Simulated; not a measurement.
# B, r2SCAN: a self-consistent calculation at fixed positions

Program: an electronic-structure code (development build), plane waves with its own PAW datasets. The system is an isolated atom, molecule or cluster in a periodic box.

## Input

Lengths are in Å, energies in eV and positions fractional. Keys for the starting density, mixing and convergence are left out.

```yaml
crystal:
  lattice:
    - [10.446772, 0.0, 0.0]
    - [0.0, 10.446772, 0.0]
    - [0.0, 0.0, 10.446772]
  atoms:
    - { symbol: B, position: [0.5, 0.5, 0.5], spin: 1.0 }
kpoints:
  mp_grid: { grid: [1, 1, 1], shift: [0.0, 0.0, 0.0] }
magnetization:
  spin_polarized: true
scf:
  occupations: { method: fermi_dirac, width: 0.038 }
hamiltonian:
  pseudopotentials: { kind: paw }
  xc: r2scan
basis:
  ecutwfc: 500
```

## Result

- Free energy: -150.3633 eV per cell, -150.3633 eV per atom (its zero depends on the PAW datasets)
- Energy extrapolated to zero smearing: -150.3633 eV per cell
- Valence electrons: 3
- k-points at the start of the run: 1 (the crystal's symmetry wasn't imposed)
- Spin: collinear
- Total spin moment of the cell: about 1.0 μB

Electrons near each atom are the smooth valence density's integral over a sphere (radii in Å: B 1.15). The spheres may overlap, only waves up to 11 Å⁻¹ are summed, and the values aren't ionic charges. The spin moments are the program's own, from other spheres that don't overlap.

| Atom | Electrons | Spin moment, μB |
|---|---|---|
| B 1 | 1.89 | 1.00 |

Long-wave Fourier components of the smooth valence density, as its integral over the cell times exp(-iG·r), in electrons:

| h k l | d, Å | Re | Im |
|---|---|---|---|
| 0 0 1 | 10.447 | -2.75 | 0.00 |
| 0 1 0 | 10.447 | -2.75 | 0.00 |
| 1 0 0 | 10.447 | -2.75 | 0.00 |
| 0 1 1 | 7.387 | 2.46 | 0.00 |
| 0 1 -1 | 7.387 | 2.60 | 0.00 |
| 1 0 1 | 7.387 | 2.46 | 0.00 |
| 1 0 -1 | 7.387 | 2.60 | 0.00 |
| 1 1 0 | 7.387 | 2.46 | 0.00 |
| 1 -1 0 | 7.387 | 2.60 | 0.00 |
| 1 1 1 | 6.031 | -2.15 | 0.00 |
| 1 1 -1 | 6.031 | -2.39 | 0.00 |
| 1 -1 1 | 6.031 | -2.39 | 0.00 |
| 1 -1 -1 | 6.031 | -2.39 | 0.00 |
| 0 0 2 | 5.223 | 2.15 | 0.00 |

This state isn't known to be the ground state.
